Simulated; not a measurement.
# Gd2NdCs, r2SCAN: a self-consistent calculation at fixed positions

Program: an electronic-structure code (development build), plane waves with its own PAW datasets. The cell is a known structure type with other elements put in, at an estimated volume. It was generated, and needn't be a real material.

## Input

Lengths are in Å, energies in eV and positions fractional. Keys for the starting density, mixing and convergence are left out.

```yaml
crystal:
  lattice:
    - [2.245684, 3.889635, 0.0]
    - [-2.245684, 3.889635, 0.0]
    - [0.0, -2.59309, 8.197104]
  atoms:
    - { symbol: Gd, position: [0.23382, 0.23382, 0.70146] }
    - { symbol: Gd, position: [0.76618, 0.76618, 0.29854] }
    - { symbol: Nd, position: [0.5, 0.5, 0.5] }
    - { symbol: Cs, position: [0.0, 0.0, 0.0] }
kpoints:
  mp_grid: { grid: [5, 5, 3], shift: [0.5, 0.5, 0.0] }
magnetization:
  spin_polarized: false
scf:
  occupations: { method: gaussian, width: 0.0429 }
  lower_state_search: standard
hamiltonian:
  pseudopotentials: { kind: paw }
  xc: r2scan
basis:
  ecutwfc: 500
```

## Result

- Free energy: -31701.8920 eV per cell, -7925.4730 eV per atom (its zero depends on the PAW datasets)
- Energy extrapolated to zero smearing: -31701.8792 eV per cell
- Valence electrons: 59
- k-points at the start of the run: 24
- Spin: not polarised

Electrons near each atom are the smooth valence density's integral over a sphere (radii in Å: Gd 1.40, Nd 1.40, Cs 1.40). The spheres may overlap, only waves up to 11 Å⁻¹ are summed, and the values aren't ionic charges.

| Atom | Electrons |
|---|---|
| Gd 1 | 15.95 |
| Gd 2 | 15.95 |
| Nd 3 | 11.77 |
| Cs 4 | 6.73 |

Long-wave Fourier components of the smooth valence density, as its integral over the cell times exp(-iG·r), in electrons:

| h k l | d, Å | Re | Im |
|---|---|---|---|
| 0 0 1 | 8.197 | -14.9 | 0.00 |
| 0 0 2 | 4.099 | -7.79 | 0.00 |
| 1 1 -1 | 3.842 | -1.53 | 0.00 |
| 0 1 0 | 3.842 | -1.54 | 0.00 |
| 1 0 0 | 3.842 | -1.54 | 0.00 |
| 0 1 -1 | 3.708 | -11.6 | 0.00 |
| 1 0 -1 | 3.708 | -11.6 | 0.00 |
| 1 1 0 | 3.708 | -11.6 | 0.00 |
| 1 1 -2 | 3.287 | 31.2 | 0.00 |
| 0 1 1 | 3.287 | 31.2 | 0.00 |
| 1 0 1 | 3.287 | 31.2 | 0.00 |
| 0 1 -2 | 3.051 | 6.93 | 0.00 |
| 1 0 -2 | 3.051 | 6.93 | 0.00 |
| 1 1 1 | 3.051 | 6.94 | 0.00 |

This state isn't known to be the ground state.
